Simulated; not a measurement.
# Pt2Cu2As2S4Se, r2SCAN: a self-consistent calculation at fixed positions

Program: an electronic-structure code (development build), plane waves with its own PAW datasets. The cell is a crystal's, with a point defect. It was generated, and needn't be a real material.

## Input

Lengths are in Å, energies in eV and positions fractional. Keys for the starting density, mixing and convergence are left out.

```yaml
crystal:
  lattice:
    - [3.928162, -0.000426, 0.00164]
    - [1.964981, -8.293944, 0.010134]
    - [-0.002556, 0.006867, -6.106429]
  atoms:
    - { symbol: Pt, position: [0.208793, 0.629431, 0.751878] }
    - { symbol: Pt, position: [0.863817, 0.372713, 0.236968] }
    - { symbol: Cu, position: [0.506551, 0.09356, 0.754904] }
    - { symbol: Cu, position: [0.596668, 0.909039, 0.227784] }
    - { symbol: As, position: [0.264929, 0.543971, 0.146372] }
    - { symbol: As, position: [0.81427, 0.44908, 0.629083] }
    - { symbol: S, position: [0.463539, 0.182374, 0.369212] }
    - { symbol: S, position: [0.64257, 0.823271, 0.833231] }
    - { symbol: S, position: [0.110655, 0.776454, 0.336876] }
    - { symbol: S, position: [0.9456, 0.236902, 0.844956] }
    - { symbol: Se, position: [0.158277, 0.865603, 0.013358] }
kpoints:
  mp_grid: { grid: [5, 2, 3], shift: [0.5, 0.0, 0.5] }
magnetization:
  spin_polarized: false
scf:
  occupations: { method: fermi_dirac }
  lower_state_search: "off"
hamiltonian:
  pseudopotentials: { kind: paw }
  xc: r2scan
total_charge: -2
basis:
  ecutwfc: 500
```

## Result

- Free energy: -57140.8877 eV per cell, -5194.6262 eV per atom (its zero depends on the PAW datasets)
- Energy extrapolated to zero smearing: -57140.8263 eV per cell
- Valence electrons: 146
- k-points at the start of the run: 16
- Spin: not polarised

Electrons near each atom are the smooth valence density's integral over a sphere (radii in Å: Pt 1.40, Cu 1.40, As 1.40, S 1.32, Se 1.40). The spheres may overlap, only waves up to 11 Å⁻¹ are summed, and the values aren't ionic charges.

| Atom | Electrons |
|---|---|
| Pt 1 | 17.27 |
| Pt 2 | 17.19 |
| Cu 3 | 18.71 |
| Cu 4 | 19.03 |
| As 5 | 14.46 |
| As 6 | 14.39 |
| S 7 | 5.38 |
| S 8 | 5.81 |
| S 9 | 5.80 |
| S 10 | 5.56 |
| Se 11 | 15.97 |

Long-wave Fourier components of the smooth valence density, as its integral over the cell times exp(-iG·r), in electrons:

| h k l | d, Å | Re | Im |
|---|---|---|---|
| 0 1 0 | 8.294 | -3.63 | 10.3 |
| 0 0 1 | 6.106 | 16.9 | -1.36 |
| 0 1 -1 | 4.923 | 6.27 | 14.9 |
| 0 1 1 | 4.912 | 15.6 | 15.5 |
| 0 2 0 | 4.147 | 17.8 | 13.9 |
| 1 1 0 | 3.823 | -7.06 | 6.70 |
| 1 0 0 | 3.822 | -6.68 | -3.36 |
| 0 2 -1 | 3.434 | -41.9 | 9.95 |
| 0 2 1 | 3.427 | 41.0 | 6.26 |
| 1 1 -1 | 3.242 | 19.6 | 5.35 |
| 1 0 -1 | 3.240 | -4.25 | -14.2 |
| 1 0 1 | 3.240 | 9.60 | -20.9 |
| 1 1 1 | 3.238 | 2.60 | 7.76 |
| 1 2 0 | 3.203 | -41.6 | 21.3 |

This state isn't known to be the ground state.
